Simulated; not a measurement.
# Ag6Se4Rb2, PBE with spin-orbit coupling: a self-consistent calculation at fixed positions

Program: an electronic-structure code (development build), plane waves with its own PAW datasets. The cell is strained, with displaced atoms. It was generated, and needn't be a real material.

## Input

Lengths are in Å, energies in eV and positions fractional. Keys for the starting density, mixing and convergence are left out.

```yaml
crystal:
  lattice:
    - [-0.194249, 4.513002, -0.103443]
    - [8.757131, -2.623532, -0.331775]
    - [4.106262, 0.03174, -8.210181]
  atoms:
    - { symbol: Ag, position: [0.102711, 0.124509, 0.599148] }
    - { symbol: Ag, position: [0.935583, 0.873728, 0.410429] }
    - { symbol: Se, position: [0.479883, 0.03547, 0.782632] }
    - { symbol: Se, position: [0.444987, 0.960813, 0.207456] }
    - { symbol: Ag, position: [0.571047, 0.168347, 0.363861] }
    - { symbol: Ag, position: [0.348058, 0.794736, 0.686267] }
    - { symbol: Ag, position: [0.757303, 0.346663, 0.527919] }
    - { symbol: Ag, position: [0.327015, 0.616913, 0.451096] }
    - { symbol: Se, position: [0.132672, 0.42758, 0.306674] }
    - { symbol: Se, position: [0.818592, 0.595808, 0.660732] }
    - { symbol: Rb, position: [0.137955, 0.299355, 0.947307] }
    - { symbol: Rb, position: [0.853365, 0.742911, 0.071475] }
kpoints:
  mp_grid: { grid: [4, 3, 3], shift: [0.5, 0.5, 0.0] }
magnetization:
  noncollinear: true
  spin_orbit: true
scf:
  occupations: { method: fermi_dirac }
hamiltonian:
  pseudopotentials: { kind: paw_fr }
  xc: pbe
total_charge: 1
basis:
  ecutwfc: 420
```

## Result

- Free energy: -73982.3994 eV per cell, -6165.2000 eV per atom (its zero depends on the PAW datasets)
- Energy extrapolated to zero smearing: -73982.3103 eV per cell
- Valence electrons: 195
- k-points at the start of the run: 18
- Spin: spinor wavefunctions, with every site's spin moment under 0.01 μB

Electrons near each atom are the smooth valence density's integral over a sphere (radii in Å: Ag 1.40, Se 1.40, Rb 1.40). The spheres may overlap, only waves up to 11 Å⁻¹ are summed, and the values aren't ionic charges.

| Atom | Electrons |
|---|---|
| Ag 1 | 18.04 |
| Ag 2 | 18.07 |
| Se 3 | 15.00 |
| Se 4 | 14.89 |
| Ag 5 | 17.95 |
| Ag 6 | 17.94 |
| Ag 7 | 18.26 |
| Ag 8 | 18.01 |
| Se 9 | 15.11 |
| Se 10 | 15.00 |
| Rb 11 | 7.43 |
| Rb 12 | 7.46 |

Long-wave Fourier components of the smooth valence density, as its integral over the cell times exp(-iG·r), in electrons:

| h k l | d, Å | Re | Im |
|---|---|---|---|
| 0 0 1 | 8.012 | -74.4 | -0.47 |
| 0 1 1 | 7.671 | 1.72 | 6.73 |
| 0 1 0 | 7.546 | 16.0 | 1.67 |
| 0 1 2 | 4.584 | -9.38 | -10.6 |
| 0 1 -1 | 4.505 | 16.6 | 1.09 |
| 1 -1 0 | 4.431 | -33.8 | -5.74 |
| 0 2 1 | 4.322 | 27.2 | 2.17 |
| 1 0 0 | 4.197 | -6.40 | -10.9 |
| 1 -1 -1 | 4.037 | -5.82 | 2.14 |
| 1 0 1 | 4.037 | -8.16 | -4.07 |
| 0 0 2 | 4.006 | -5.07 | 1.39 |
| 0 2 2 | 3.835 | -38.4 | 3.58 |
| 0 2 0 | 3.773 | 1.00 | -4.16 |
| 1 -1 1 | 3.735 | 18.6 | 4.37 |

This state isn't known to be the ground state.
